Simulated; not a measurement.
# Ca2Si4, r2SCAN: a self-consistent calculation at fixed positions

Program: an electronic-structure code (development build), plane waves with its own PAW datasets. The cell is strained, with displaced atoms. It was generated, and needn't be a real material.

## Input

Lengths are in Å, energies in eV and positions fractional. Keys for the starting density, mixing and convergence are left out.

```yaml
crystal:
  lattice:
    - [3.82304, -0.075978, -5.194976]
    - [-1.966453, 3.259611, 0.008045]
    - [3.916282, 0.00295, 5.264011]
  atoms:
    - { symbol: Ca, position: [0.003259, 0.004843, 0.004723] }
    - { symbol: Ca, position: [0.499479, 0.014003, 0.49948] }
    - { symbol: Si, position: [0.456096, 0.656405, 0.85853] }
    - { symbol: Si, position: [0.962163, 0.66243, 0.359421] }
    - { symbol: Si, position: [0.02723, 0.331154, 0.635587] }
    - { symbol: Si, position: [0.520525, 0.327746, 0.135869] }
kpoints:
  mp_grid: { grid: [3, 6, 3], shift: [0.0, 0.5, 0.0] }
magnetization:
  spin_polarized: false
scf:
  occupations: { method: fermi_dirac }
  lower_state_search: "off"
hamiltonian:
  pseudopotentials: { kind: paw }
  xc: r2scan
basis:
  ecutwfc: 500
```

## Result

- Free energy: -6201.6332 eV per cell, -1033.6055 eV per atom (its zero depends on the PAW datasets)
- Energy extrapolated to zero smearing: -6201.6283 eV per cell
- Valence electrons: 36
- k-points at the start of the run: 27
- Spin: not polarised

Electrons near each atom are the smooth valence density's integral over a sphere (radii in Å: Ca 1.40, Si 1.40). The spheres may overlap, only waves up to 11 Å⁻¹ are summed, and the values aren't ionic charges.

| Atom | Electrons |
|---|---|
| Ca 1 | 8.45 |
| Ca 2 | 8.45 |
| Si 3 | 3.39 |
| Si 4 | 3.37 |
| Si 5 | 3.41 |
| Si 6 | 3.38 |

Long-wave Fourier components of the smooth valence density, as the integral over the cell of the density times exp(-iG·r), in electrons:

| h k l | d, Å | Re | Im |
|---|---|---|---|
| 0 0 1 | 5.633 | -0.02 | -0.26 |
| 1 0 0 | 5.516 | 0.01 | -0.41 |
| 1 0 -1 | 5.228 | 7.34 | -0.24 |
| 1 -1 0 | 3.580 | 0.06 | -0.51 |
| 0 1 -1 | 3.569 | 0.01 | 0.61 |
| 1 -1 1 | 3.351 | 9.02 | 0.34 |
| 1 0 1 | 3.294 | 9.18 | -0.46 |
| 0 1 0 | 3.241 | 8.99 | -0.82 |
| 1 0 -2 | 3.111 | 0.02 | 0.26 |
| 2 0 -1 | 3.052 | -0.03 | 0.08 |
| 0 1 -2 | 2.831 | 14.1 | -0.34 |
| 0 0 2 | 2.817 | 9.81 | -0.31 |
| 2 -1 0 | 2.811 | 9.93 | 0.40 |
| 1 -1 -1 | 2.774 | 13.6 | 0.67 |

This state isn't known to be the ground state.
